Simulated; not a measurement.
# O6Ca2Pt2, r2SCAN: a self-consistent calculation at fixed positions

Program: an electronic-structure code (development build), plane waves with its own PAW datasets. The cell is strained, with displaced atoms. It was generated, and needn't be a real material.

## Input

Lengths are in Å, energies in eV and positions fractional. Keys for the starting density, mixing and convergence are left out.

```yaml
crystal:
  lattice:
    - [3.137125, 0.031311, 0.012803]
    - [1.518876, -4.966644, -0.013276]
    - [-0.030113, -0.029167, -7.538819]
  atoms:
    - { symbol: O, position: [0.938952, 0.170468, 0.73278] }
    - { symbol: O, position: [0.008136, 0.840673, 0.250558] }
    - { symbol: Ca, position: [0.253298, 0.500393, 0.755547] }
    - { symbol: Ca, position: [0.735275, 0.501993, 0.243134] }
    - { symbol: O, position: [0.658709, 0.728951, 0.953913] }
    - { symbol: O, position: [0.376048, 0.242906, 0.451891] }
    - { symbol: O, position: [0.326163, 0.247745, 0.052577] }
    - { symbol: O, position: [0.65776, 0.73874, 0.567968] }
    - { symbol: Pt, position: [0.014344, 0.009004, 0.996789] }
    - { symbol: Pt, position: [0.980765, 0.01113, 0.492443] }
kpoints:
  mp_grid: { grid: [6, 4, 3], shift: [0.0, 0.0, 0.0] }
magnetization:
  spin_polarized: false
scf:
  occupations: { method: gaussian, width: 0.0358 }
  lower_state_search: "off"
hamiltonian:
  pseudopotentials: { kind: paw }
  xc: r2scan
basis:
  ecutwfc: 500
```

## Result

- Free energy: -32129.2476 eV per cell, -3212.9248 eV per atom (its zero depends on the PAW datasets)
- Energy extrapolated to zero smearing: -32129.2476 eV per cell
- Valence electrons: 92
- k-points at the start of the run: 38
- Spin: not polarised

Electrons near each atom are the smooth valence density's integral over a sphere (radii in Å: O 0.95, Ca 1.40, Pt 1.40). The spheres may overlap, only waves up to 11 Å⁻¹ are summed, and the values aren't ionic charges.

| Atom | Electrons |
|---|---|
| O 1 | 5.72 |
| O 2 | 5.71 |
| Ca 3 | 8.63 |
| Ca 4 | 8.60 |
| O 5 | 5.66 |
| O 6 | 5.75 |
| O 7 | 5.78 |
| O 8 | 5.65 |
| Pt 9 | 17.30 |
| Pt 10 | 17.43 |

Long-wave Fourier components of the smooth valence density, as the integral over the cell of the density times exp(-iG·r), in electrons:

| h k l | d, Å | Re | Im |
|---|---|---|---|
| 0 0 1 | 7.538 | 0.26 | 0.02 |
| 0 1 0 | 4.981 | 18.4 | -1.92 |
| 0 1 1 | 4.171 | 0.90 | -0.24 |
| 0 1 -1 | 4.141 | -3.40 | 2.08 |
| 0 0 2 | 3.769 | 17.5 | -0.72 |
| 0 1 2 | 3.017 | 27.4 | -0.81 |
| 1 0 0 | 3.009 | 19.0 | 2.16 |
| 0 1 -2 | 2.995 | 27.3 | -2.98 |
| 1 1 0 | 2.975 | 13.4 | -0.76 |
| 1 0 -1 | 2.804 | -3.65 | -2.45 |
| 1 0 1 | 2.785 | 4.69 | -3.05 |
| 1 1 -1 | 2.772 | -0.09 | -3.01 |
| 1 1 1 | 2.762 | -2.03 | -2.90 |
| 0 0 3 | 2.513 | 1.39 | -0.21 |

This state isn't known to be the ground state.
